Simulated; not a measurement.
# O6Ge2Cu2, r2SCAN: a self-consistent calculation at fixed positions

Program: an electronic-structure code (development build), plane waves with its own PAW datasets. The cell matches entry 1539510 of the Crystallography Open Database, at 1.044 times its volume per atom.

## Input

Lengths are in Å, energies in eV and positions fractional. Keys for the starting density, mixing and convergence are left out.

```yaml
crystal:
  lattice:
    - [4.87967574, 0.0, 0.0]
    - [0.0, 8.59269305, 0.0]
    - [0.0, 0.0, 2.98360216]
  atoms:
    - { symbol: O, position: [0.87, 0.25, 0.0] }
    - { symbol: O, position: [0.13, 0.75, 0.0] }
    - { symbol: O, position: [0.2813, 0.0838, 0.5] }
    - { symbol: O, position: [0.7187, 0.9162, 0.5] }
    - { symbol: O, position: [0.2813, 0.4162, 0.5] }
    - { symbol: O, position: [0.7187, 0.5838, 0.5] }
    - { symbol: Ge, position: [0.0743, 0.25, 0.5] }
    - { symbol: Ge, position: [0.9257, 0.75, 0.5] }
    - { symbol: Cu, position: [0.5, 0.0, 0.0] }
    - { symbol: Cu, position: [0.5, 0.5, 0.0] }
kpoints:
  mp_grid: { grid: [4, 2, 6], shift: [0.0, 0.5, 0.0] }
magnetization:
  spin_polarized: true
scf:
  occupations: { method: fermi_dirac }
hamiltonian:
  pseudopotentials: { kind: paw }
  xc: r2scan
basis:
  ecutwfc: 500
```

## Result

- Free energy: -25277.6670 eV per cell, -2527.7667 eV per atom (its zero depends on the PAW datasets)
- Energy extrapolated to zero smearing: -25277.6663 eV per cell
- Valence electrons: 102
- k-points at the start of the run: 24 (the crystal's symmetry wasn't imposed)
- Spin: collinear
- Total spin moment of the cell: about 0.0 μB

Electrons near each atom are the smooth valence density's integral over a sphere (radii in Å: O 0.95, Ge 1.40, Cu 1.40). The spheres may overlap, only waves up to 11 Å⁻¹ are summed, and the values aren't ionic charges. The spin moments are the program's own, from other spheres that don't overlap.

| Atom | Electrons | Spin moment, μB |
|---|---|---|
| O 1 | 5.79 | 0.00 |
| O 2 | 5.79 | 0.00 |
| O 3 | 5.78 | -0.12 |
| O 4 | 5.78 | -0.12 |
| O 5 | 5.78 | 0.12 |
| O 6 | 5.78 | 0.12 |
| Ge 7 | 14.76 | 0.00 |
| Ge 8 | 14.76 | 0.00 |
| Cu 9 | 18.78 | -0.71 |
| Cu 10 | 18.78 | 0.71 |

Long-wave Fourier components of the smooth valence density, as its integral over the cell times exp(-iG·r), in electrons:

| h k l | d, Å | Re | Im |
|---|---|---|---|
| 1 0 0 | 4.880 | -9.71 | 0.00 |
| 0 2 0 | 4.296 | 10.4 | 0.00 |
| 1 1 0 | 4.243 | -12.7 | 0.00 |
| 1 -1 0 | 4.243 | 12.7 | 0.00 |
| 1 2 0 | 3.225 | -55.2 | 0.00 |
| 1 -2 0 | 3.225 | -55.2 | 0.00 |
| 0 0 1 | 2.984 | 0.97 | 0.00 |
| 1 0 1 | 2.546 | -33.4 | 0.00 |
| 1 0 -1 | 2.546 | -33.4 | 0.00 |
| 1 3 0 | 2.470 | -13.1 | 0.00 |
| 1 -3 0 | 2.470 | 13.1 | 0.00 |
| 0 2 1 | 2.451 | 27.7 | 0.00 |
| 0 2 -1 | 2.451 | 27.7 | 0.00 |
| 1 1 1 | 2.441 | 20.9 | 0.00 |

This state isn't known to be the ground state.
